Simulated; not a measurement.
# Rb2Cl6Fe2, a composed functional +U: a self-consistent calculation at fixed positions

Program: an electronic-structure code (development build), plane waves with its own PAW datasets. The cell is a known structure type with other elements put in, at an estimated volume. It was generated, and needn't be a real material.

## Input

Lengths are in Å, energies in eV and positions fractional. Keys for the starting density, mixing and convergence are left out.

```yaml
crystal:
  lattice:
    - [3.615599, 6.262402, 0.0]
    - [-3.615599, 6.262402, 0.0]
    - [0.0, 0.0, 6.027662]
  atoms:
    - { symbol: Rb, position: [0.3333, 0.3334, 0.75] }
    - { symbol: Rb, position: [0.6666, 0.6667, 0.25] }
    - { symbol: Cl, position: [0.15754, 0.15754, 0.25] }
    - { symbol: Cl, position: [0.84246, 0.31508, 0.75] }
    - { symbol: Cl, position: [0.68492, 0.15754, 0.25] }
    - { symbol: Cl, position: [0.84246, 0.84246, 0.75] }
    - { symbol: Cl, position: [0.15754, 0.68492, 0.25] }
    - { symbol: Cl, position: [0.31508, 0.84246, 0.75] }
    - { symbol: Fe, position: [0.0, 0.0, 0.0] }
    - { symbol: Fe, position: [0.0, 0.0, 0.5] }
kpoints:
  mp_grid: { grid: [3, 3, 3], shift: [0.0, 0.0, 0.0] }
magnetization:
  spin_polarized: false
scf:
  occupations: { method: fermi_dirac }
  lower_state_search: "off"
hamiltonian:
  pseudopotentials: { kind: paw }
  xc:
    exchange: { pbe: { weight: 1.0, kappa: 1.105, mu: 0.2649 } }
    correlation: { pbe: { weight: 1.0, beta: 0.0785 } }
  hubbard:
    projectors: all-electron-ortho-atomic
    sites: [{ species: Fe, l: d, u_eff: 2.21 }]
basis:
  ecutwfc: 420
```

## Result

- Free energy: -22136.6248 eV per cell, -2213.6625 eV per atom (its zero depends on the PAW datasets)
- Energy extrapolated to zero smearing: -22136.6247 eV per cell
- Valence electrons: 92
- k-points at the start of the run: 8
- Spin: not polarised

Electrons near each atom are the smooth valence density's integral over a sphere (radii in Å: Rb 1.40, Cl 1.28, Fe 1.40). The spheres may overlap, only waves up to 11 Å⁻¹ are summed, and the values aren't ionic charges.

| Atom | Electrons |
|---|---|
| Rb 1 | 7.44 |
| Rb 2 | 7.44 |
| Cl 3 | 6.23 |
| Cl 4 | 6.23 |
| Cl 5 | 6.23 |
| Cl 6 | 6.23 |
| Cl 7 | 6.23 |
| Cl 8 | 6.23 |
| Fe 9 | 15.26 |
| Fe 10 | 15.26 |

Eigenvalues of the Hubbard occupation matrices (for one spin):

- Fe 9 3d: 0.18 0.18 0.99 0.99 0.99
- Fe 10 3d: 0.18 0.18 0.99 0.99 0.99

Long-wave Fourier components of the smooth valence density, as its integral over the cell times exp(-iG·r), in electrons:

| h k l | d, Å | Re | Im |
|---|---|---|---|
| 1 1 0 | 6.262 | 30.4 | 0.00 |
| 0 1 0 | 6.262 | 30.4 | 0.00 |
| 1 0 0 | 6.262 | 30.4 | 0.00 |
| 1 1 1 | 4.343 | -2.55 | 0.00 |
| 1 1 -1 | 4.343 | 2.55 | 0.00 |
| 0 1 1 | 4.343 | 2.55 | 0.00 |
| 0 1 -1 | 4.343 | -2.55 | 0.00 |
| 1 0 1 | 4.343 | 2.55 | 0.00 |
| 1 0 -1 | 4.343 | -2.55 | 0.00 |
| 1 2 0 | 3.616 | 26.4 | 0.00 |
| 2 1 0 | 3.616 | 26.4 | 0.00 |
| 1 -1 0 | 3.616 | 26.4 | 0.01 |
| 2 2 0 | 3.131 | 7.81 | 0.00 |
| 0 2 0 | 3.131 | 7.81 | 0.00 |

This state isn't known to be the ground state.
